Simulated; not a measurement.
# Sc2F6, PBE: a self-consistent calculation at fixed positions

Program: an electronic-structure code (development build), plane waves with its own PAW datasets. The cell is strained, with displaced atoms. It was generated, and needn't be a real material.

## Input

Lengths are in Å, energies in eV and positions fractional. Keys for the starting density, mixing and convergence are left out.

```yaml
crystal:
  lattice:
    - [2.62374, 4.490656, -0.009862]
    - [-2.577229, 4.463803, -0.001908]
    - [-0.022999, -2.991223, 4.877032]
  atoms:
    - { symbol: Sc, position: [0.988271, 0.00716, 0.003865] }
    - { symbol: Sc, position: [0.488942, 0.500492, 0.496848] }
    - { symbol: F, position: [0.876534, 0.259157, 0.744387] }
    - { symbol: F, position: [0.618961, 0.877529, 0.742474] }
    - { symbol: F, position: [0.243975, 0.61976, 0.744594] }
    - { symbol: F, position: [0.126116, 0.739735, 0.247877] }
    - { symbol: F, position: [0.378031, 0.123057, 0.249436] }
    - { symbol: F, position: [0.746983, 0.377172, 0.248026] }
kpoints:
  mp_grid: { grid: [4, 4, 4], shift: [0.5, 0.5, 0.0] }
magnetization:
  spin_polarized: false
scf:
  occupations: { method: fermi_dirac }
  lower_state_search: "off"
hamiltonian:
  pseudopotentials: { kind: paw }
  xc: pbe
basis:
  ecutwfc: 420
```

## Result

- Free energy: -9136.6299 eV per cell, -1142.0787 eV per atom (its zero depends on the PAW datasets)
- Energy extrapolated to zero smearing: -9136.6299 eV per cell
- Valence electrons: 64
- k-points at the start of the run: 32
- Spin: not polarised

Electrons near each atom are the smooth valence density's integral over a sphere (radii in Å: Sc 1.40, F 0.96). The spheres may overlap, only waves up to 11 Å⁻¹ are summed, and the values aren't ionic charges.

| Atom | Electrons |
|---|---|
| Sc 1 | 9.88 |
| Sc 2 | 10.08 |
| F 3 | 6.73 |
| F 4 | 6.74 |
| F 5 | 6.73 |
| F 6 | 6.75 |
| F 7 | 6.74 |
| F 8 | 6.74 |

Long-wave Fourier components of the smooth valence density, as its integral over the cell times exp(-iG·r), in electrons:

| h k l | d, Å | Re | Im |
|---|---|---|---|
| 0 0 1 | 4.873 | -0.59 | -0.35 |
| 1 0 0 | 4.311 | -0.14 | -0.13 |
| 1 1 -1 | 4.284 | -0.36 | 0.45 |
| 0 1 0 | 4.282 | -0.88 | -0.44 |
| 1 0 -1 | 3.850 | 19.5 | 0.60 |
| 0 1 -1 | 3.816 | 19.2 | -0.40 |
| 1 1 0 | 3.813 | 18.7 | 0.88 |
| 1 0 1 | 2.836 | 7.69 | 1.01 |
| 1 1 -2 | 2.835 | 8.16 | 0.60 |
| 0 1 1 | 2.833 | 7.60 | -0.44 |
| 1 -1 0 | 2.600 | -4.00 | 1.02 |
| 2 1 -1 | 2.600 | -3.64 | 1.14 |
| 1 2 -1 | 2.577 | -2.48 | 0.57 |
| 1 0 -2 | 2.459 | -0.20 | 0.61 |

This state isn't known to be the ground state.
